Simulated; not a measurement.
# Pb4Sb4, a composed functional: a self-consistent calculation at fixed positions

Program: an electronic-structure code (development build), plane waves with its own PAW datasets. The cell is a known structure type with other elements put in, then strained and with its atoms displaced. It was generated, and needn't be a real material.

## Input

Lengths are in Å, energies in eV and positions fractional. Keys for the starting density, mixing and convergence are left out.

```yaml
crystal:
  lattice:
    - [7.501674, 0.03726, -0.055172]
    - [0.034016, 7.144183, -0.05208]
    - [-0.030415, -0.031449, 4.257143]
  atoms:
    - { symbol: Pb, position: [0.171519, 0.018362, 0.219506] }
    - { symbol: Pb, position: [0.814376, 0.997356, 0.751321] }
    - { symbol: Pb, position: [0.672542, 0.504226, 0.728605] }
    - { symbol: Pb, position: [0.319336, 0.48493, 0.261542] }
    - { symbol: Sb, position: [0.580075, 0.178872, 0.224673] }
    - { symbol: Sb, position: [0.418301, 0.792863, 0.717765] }
    - { symbol: Sb, position: [0.065689, 0.325483, 0.723412] }
    - { symbol: Sb, position: [0.933949, 0.676427, 0.280546] }
kpoints:
  mp_grid: { grid: [3, 3, 4], shift: [0.0, 0.5, 0.5] }
magnetization:
  spin_polarized: false
scf:
  occupations: { method: gaussian, width: 0.0323 }
  lower_state_search: "off"
hamiltonian:
  pseudopotentials: { kind: paw }
  xc: { exchange: r2scan, correlation: pbesol }
basis:
  ecutwfc: 500
```

## Result

- Free energy: -73773.3537 eV per cell, -9221.6692 eV per atom (its zero depends on the PAW datasets)
- Energy extrapolated to zero smearing: -73773.3522 eV per cell
- Valence electrons: 116
- k-points at the start of the run: 18
- Spin: not polarised

Electrons near each atom are the smooth valence density's integral over a sphere (radii in Å: Pb 1.40, Sb 1.40). The spheres may overlap, only waves up to 11 Å⁻¹ are summed, and the values aren't ionic charges.

| Atom | Electrons |
|---|---|
| Pb 1 | 11.99 |
| Pb 2 | 12.02 |
| Pb 3 | 12.05 |
| Pb 4 | 12.06 |
| Sb 5 | 13.11 |
| Sb 6 | 13.12 |
| Sb 7 | 13.12 |
| Sb 8 | 13.09 |

Long-wave Fourier components of the smooth valence density, as its integral over the cell times exp(-iG·r), in electrons:

| h k l | d, Å | Re | Im |
|---|---|---|---|
| 1 0 0 | 7.501 | 0.84 | 0.10 |
| 0 1 0 | 7.143 | -2.76 | -1.11 |
| 1 1 0 | 5.198 | 1.48 | 0.90 |
| 1 -1 0 | 5.148 | 1.73 | 2.47 |
| 0 0 1 | 4.256 | -4.54 | 0.09 |
| 2 0 0 | 3.750 | 2.79 | -1.41 |
| 1 0 -1 | 3.725 | 12.8 | 0.61 |
| 0 1 -1 | 3.680 | 8.45 | -2.29 |
| 1 0 1 | 3.679 | -15.3 | -1.06 |
| 0 1 1 | 3.633 | 2.35 | -5.41 |
| 0 2 0 | 3.572 | 7.49 | -3.07 |
| 2 1 0 | 3.334 | -30.7 | -0.60 |
| 1 1 -1 | 3.327 | -28.4 | -0.41 |
| 2 -1 0 | 3.308 | 25.4 | -2.55 |

This state isn't known to be the ground state.
